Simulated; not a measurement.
# Ca2Al2F10, PBE: a self-consistent calculation at fixed positions

Program: an electronic-structure code (development build), plane waves with its own PAW datasets. The cell is strained, with displaced atoms. It was generated, and needn't be a real material.

## Input

Lengths are in Å, energies in eV and positions fractional. Keys for the starting density, mixing and convergence are left out.

```yaml
crystal:
  lattice:
    - [4.505944, 3.164087, 0.116917]
    - [4.599837, -3.293578, 0.122057]
    - [3.068423, -0.040815, -6.585714]
  atoms:
    - { symbol: Ca, position: [0.565664, 0.463946, 0.734237] }
    - { symbol: Ca, position: [0.466973, 0.531999, 0.24066] }
    - { symbol: Al, position: [0.01387, 0.968158, 0.004955] }
    - { symbol: Al, position: [0.968609, 0.967677, 0.507105] }
    - { symbol: F, position: [0.941342, 0.008974, 0.773645] }
    - { symbol: F, position: [0.040802, 0.956195, 0.232511] }
    - { symbol: F, position: [0.697869, 0.304462, 0.032238] }
    - { symbol: F, position: [0.657253, 0.287669, 0.467629] }
    - { symbol: F, position: [0.286316, 0.683606, 0.961707] }
    - { symbol: F, position: [0.325727, 0.680859, 0.527447] }
    - { symbol: F, position: [0.751158, 0.815526, 0.097146] }
    - { symbol: F, position: [0.163332, 0.228571, 0.394252] }
    - { symbol: F, position: [0.246453, 0.191394, 0.896993] }
    - { symbol: F, position: [0.785146, 0.792106, 0.629522] }
kpoints:
  mp_grid: { grid: [4, 4, 3], shift: [0.0, 0.5, 0.0] }
magnetization:
  spin_polarized: false
scf:
  occupations: { method: fermi_dirac }
  lower_state_search: "off"
hamiltonian:
  pseudopotentials: { kind: paw }
  xc: pbe
basis:
  ecutwfc: 420
```

## Result

- Free energy: -12813.6667 eV per cell, -915.2619 eV per atom (its zero depends on the PAW datasets)
- Energy extrapolated to zero smearing: -12813.6667 eV per cell
- Valence electrons: 96
- k-points at the start of the run: 24
- Spin: not polarised

Electrons near each atom are the smooth valence density's integral over a sphere (radii in Å: Ca 1.40, Al 1.40, F 0.96). The spheres may overlap, only waves up to 11 Å⁻¹ are summed, and the values aren't ionic charges.

| Atom | Electrons |
|---|---|
| Ca 1 | 8.54 |
| Ca 2 | 8.62 |
| Al 3 | 4.57 |
| Al 4 | 4.37 |
| F 5 | 6.80 |
| F 6 | 6.83 |
| F 7 | 6.75 |
| F 8 | 6.76 |
| F 9 | 6.78 |
| F 10 | 6.74 |
| F 11 | 6.77 |
| F 12 | 6.71 |
| F 13 | 6.72 |
| F 14 | 6.86 |

Long-wave Fourier components of the smooth valence density, as its integral over the cell times exp(-iG·r), in electrons:

| h k l | d, Å | Re | Im |
|---|---|---|---|
| 0 0 1 | 6.664 | 2.41 | 0.95 |
| 0 1 0 | 5.175 | -1.03 | 0.71 |
| 1 0 0 | 5.043 | -4.62 | 2.50 |
| 0 1 1 | 4.684 | 2.41 | 1.96 |
| 1 0 1 | 4.588 | -2.48 | -0.46 |
| 1 1 1 | 4.418 | -2.15 | -0.91 |
| 1 1 0 | 4.176 | 30.3 | 3.35 |
| 0 1 -1 | 3.672 | 4.54 | 0.72 |
| 1 0 -1 | 3.623 | 4.61 | 0.46 |
| 0 0 2 | 3.332 | 3.94 | -0.89 |
| 1 1 2 | 3.330 | 3.65 | 0.68 |
| 1 -1 0 | 3.228 | 26.5 | 1.19 |
| 0 1 2 | 3.181 | 16.4 | -1.51 |
| 1 0 2 | 3.151 | 15.5 | 0.43 |

This state isn't known to be the ground state.
